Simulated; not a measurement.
# Ho2P2, PBE: a self-consistent calculation at fixed positions

Program: an electronic-structure code (development build), plane waves with its own PAW datasets. The cell is disordered. It was generated, and needn't be a real material.

## Input

Lengths are in Å, energies in eV and positions fractional. Keys for the starting density, mixing and convergence are left out.

```yaml
crystal:
  lattice:
    - [4.658129, -0.150703, -0.480959]
    - [0.74918, 4.435051, -0.034373]
    - [-0.122997, 0.333868, 4.715665]
  atoms:
    - { symbol: Ho, position: [0.010823, 0.403574, 0.238218] }
    - { symbol: Ho, position: [0.165189, 0.872481, 0.749108] }
    - { symbol: P, position: [0.675158, 0.474048, 0.69373] }
    - { symbol: P, position: [0.500347, 0.800709, 0.293647] }
kpoints:
  mp_grid: { grid: [4, 4, 4], shift: [0.5, 0.5, 0.0] }
magnetization:
  spin_polarized: false
scf:
  occupations: { method: fermi_dirac }
  lower_state_search: "off"
hamiltonian:
  pseudopotentials: { kind: paw }
  xc: pbe
basis:
  ecutwfc: 420
```

## Result

- Free energy: -24148.2896 eV per cell, -6037.0724 eV per atom (its zero depends on the PAW datasets)
- Energy extrapolated to zero smearing: -24147.6512 eV per cell
- Valence electrons: 52
- k-points at the start of the run: 32
- Spin: not polarised

Electrons near each atom are the smooth valence density's integral over a sphere (radii in Å: Ho 1.40, P 1.39). The spheres may overlap, only waves up to 11 Å⁻¹ are summed, and the values aren't ionic charges.

| Atom | Electrons |
|---|---|
| Ho 1 | 19.02 |
| Ho 2 | 19.02 |
| P 3 | 4.52 |
| P 4 | 4.52 |

Long-wave Fourier components of the smooth valence density, as its integral over the cell times exp(-iG·r), in electrons:

| h k l | d, Å | Re | Im |
|---|---|---|---|
| 0 0 1 | 4.675 | -0.89 | -0.04 |
| 1 0 0 | 4.597 | 20.6 | -12.7 |
| 0 1 0 | 4.444 | -4.32 | 5.06 |
| 1 0 -1 | 3.534 | -7.80 | 5.26 |
| 1 1 0 | 3.453 | 2.33 | -15.2 |
| 0 1 1 | 3.352 | -16.8 | 18.3 |
| 0 1 -1 | 3.104 | 15.3 | -19.6 |
| 1 0 1 | 3.070 | 11.1 | -6.24 |
| 1 -1 0 | 2.988 | -14.3 | -4.66 |
| 1 1 -1 | 2.840 | 2.77 | -24.9 |
| 1 1 1 | 2.719 | -4.77 | 24.7 |
| 1 -1 -1 | 2.698 | -23.0 | -6.48 |
| 1 -1 1 | 2.369 | 18.9 | 6.99 |
| 0 0 2 | 2.337 | -23.6 | -1.88 |

This state isn't known to be the ground state.
